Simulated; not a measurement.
# VH4C, PBE: a self-consistent calculation at fixed positions

Program: an electronic-structure code (development build), plane waves with its own PAW datasets. The system is an isolated atom, molecule or cluster in a periodic box.

## Input

Lengths are in Å, energies in eV and positions fractional. Keys for the starting density, mixing and convergence are left out.

```yaml
crystal:
  lattice:
    - [14.784745, 0.0, 0.0]
    - [0.0, 14.784745, 0.0]
    - [0.0, 0.0, 14.784745]
  atoms:
    - { symbol: V, position: [0.5, 0.5, 0.5] }
    - { symbol: H, position: [0.5, 0.5, 0.620305337] }
    - { symbol: C, position: [0.5, 0.5, 0.34809218] }
    - { symbol: H, position: [0.5, 0.569594654, 0.323763049] }
    - { symbol: H, position: [0.560270739, 0.465202673, 0.323763049] }
    - { symbol: H, position: [0.439729261, 0.465202673, 0.323763049] }
kpoints:
  mp_grid: { grid: [1, 1, 1], shift: [0.0, 0.0, 0.0] }
magnetization:
  spin_polarized: false
scf:
  occupations: { method: fermi_dirac, width: 0.0268 }
  lower_state_search: "off"
hamiltonian:
  pseudopotentials: { kind: paw }
  xc: pbe
basis:
  ecutwfc: 420
```

## Result

- Free energy: -3220.3090 eV per cell, -536.7182 eV per atom (its zero depends on the PAW datasets)
- Energy extrapolated to zero smearing: -3220.2544 eV per cell
- Valence electrons: 21
- k-points at the start of the run: 1
- Spin: not polarised

Electrons near each atom are the smooth valence density's integral over a sphere (radii in Å: V 1.40, H 0.66, C 1.06). The spheres may overlap, only waves up to 11 Å⁻¹ are summed, and the values aren't ionic charges.

| Atom | Electrons |
|---|---|
| V 1 | 11.59 |
| H 2 | 0.65 |
| C 3 | 4.39 |
| H 4 | 0.86 |
| H 5 | 0.86 |
| H 6 | 0.86 |

Long-wave Fourier components of the smooth valence density, as its integral over the cell times exp(-iG·r), in electrons:

| h k l | d, Å | Re | Im |
|---|---|---|---|
| 0 0 1 | 14.785 | -16.8 | -5.08 |
| 0 1 0 | 14.785 | -20.4 | -0.01 |
| 1 0 0 | 14.785 | -20.4 | 0.00 |
| 0 1 1 | 10.454 | 16.4 | 4.87 |
| 0 1 -1 | 10.454 | 16.4 | -4.86 |
| 1 0 1 | 10.454 | 16.4 | 4.86 |
| 1 0 -1 | 10.454 | 16.4 | -4.86 |
| 1 1 0 | 10.454 | 19.9 | -0.02 |
| 1 -1 0 | 10.454 | 19.9 | 0.02 |
| 1 1 1 | 8.536 | -16.0 | -4.65 |
| 1 1 -1 | 8.536 | -16.0 | 4.67 |
| 1 -1 1 | 8.536 | -16.0 | -4.67 |
| 1 -1 -1 | 8.536 | -16.0 | 4.65 |
| 0 0 2 | 7.392 | 8.58 | 4.66 |

This state isn't known to be the ground state.
